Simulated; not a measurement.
# KRh3, a composed functional: a self-consistent calculation at fixed positions

Program: an electronic-structure code (development build), plane waves with its own PAW datasets. The cell is a known structure type with other elements put in, at an estimated volume. It was generated, and needn't be a real material.

## Input

Lengths are in Å, energies in eV and positions fractional. Keys for the starting density, mixing and convergence are left out.

```yaml
crystal:
  lattice:
    - [4.191614, 0.0, 0.0]
    - [0.0, 4.191614, 0.0]
    - [0.0, 0.0, 4.191614]
  atoms:
    - { symbol: K, position: [0.0, 0.0, 0.0] }
    - { symbol: Rh, position: [0.0, 0.5, 0.5] }
    - { symbol: Rh, position: [0.5, 0.0, 0.5] }
    - { symbol: Rh, position: [0.5, 0.5, 0.0] }
kpoints:
  mp_grid: { grid: [4, 4, 4], shift: [0.5, 0.5, 0.5] }
magnetization:
  spin_polarized: false
scf:
  occupations: { method: methfessel_paxton, width: 0.1423 }
  lower_state_search: "off"
hamiltonian:
  pseudopotentials: { kind: paw }
  xc: { exchange: r2scan, correlation: pbe }
basis:
  ecutwfc: 500
```

## Result

- Free energy: -20782.3678 eV per cell, -5195.5920 eV per atom (its zero depends on the PAW datasets)
- Energy extrapolated to zero smearing: -20782.3681 eV per cell
- Valence electrons: 60
- k-points at the start of the run: 4
- Spin: not polarised

Electrons near each atom are the smooth valence density's integral over a sphere (radii in Å: K 1.40, Rh 1.40). The spheres may overlap, only waves up to 11 Å⁻¹ are summed, and the values aren't ionic charges.

| Atom | Electrons |
|---|---|
| K 1 | 8.17 |
| Rh 2 | 15.98 |
| Rh 3 | 15.98 |
| Rh 4 | 15.98 |

Long-wave Fourier components of the smooth valence density, as its integral over the cell times exp(-iG·r), in electrons:

| h k l | d, Å | Re | Im |
|---|---|---|---|
| 0 0 1 | 4.192 | -6.79 | 0.00 |
| 0 1 0 | 4.192 | -6.79 | 0.00 |
| 1 0 0 | 4.192 | -6.79 | 0.00 |
| 0 1 1 | 2.964 | -5.60 | 0.00 |
| 0 1 -1 | 2.964 | -5.60 | 0.00 |
| 1 0 1 | 2.964 | -5.60 | 0.00 |
| 1 0 -1 | 2.964 | -5.60 | 0.00 |
| 1 1 0 | 2.964 | -5.60 | 0.00 |
| 1 -1 0 | 2.964 | -5.60 | 0.00 |
| 1 1 1 | 2.420 | 29.9 | 0.00 |
| 1 1 -1 | 2.420 | 29.9 | 0.00 |
| 1 -1 1 | 2.420 | 29.9 | 0.00 |
| 1 -1 -1 | 2.420 | 29.9 | 0.00 |
| 0 0 2 | 2.096 | 24.8 | 0.00 |

This state isn't known to be the ground state.
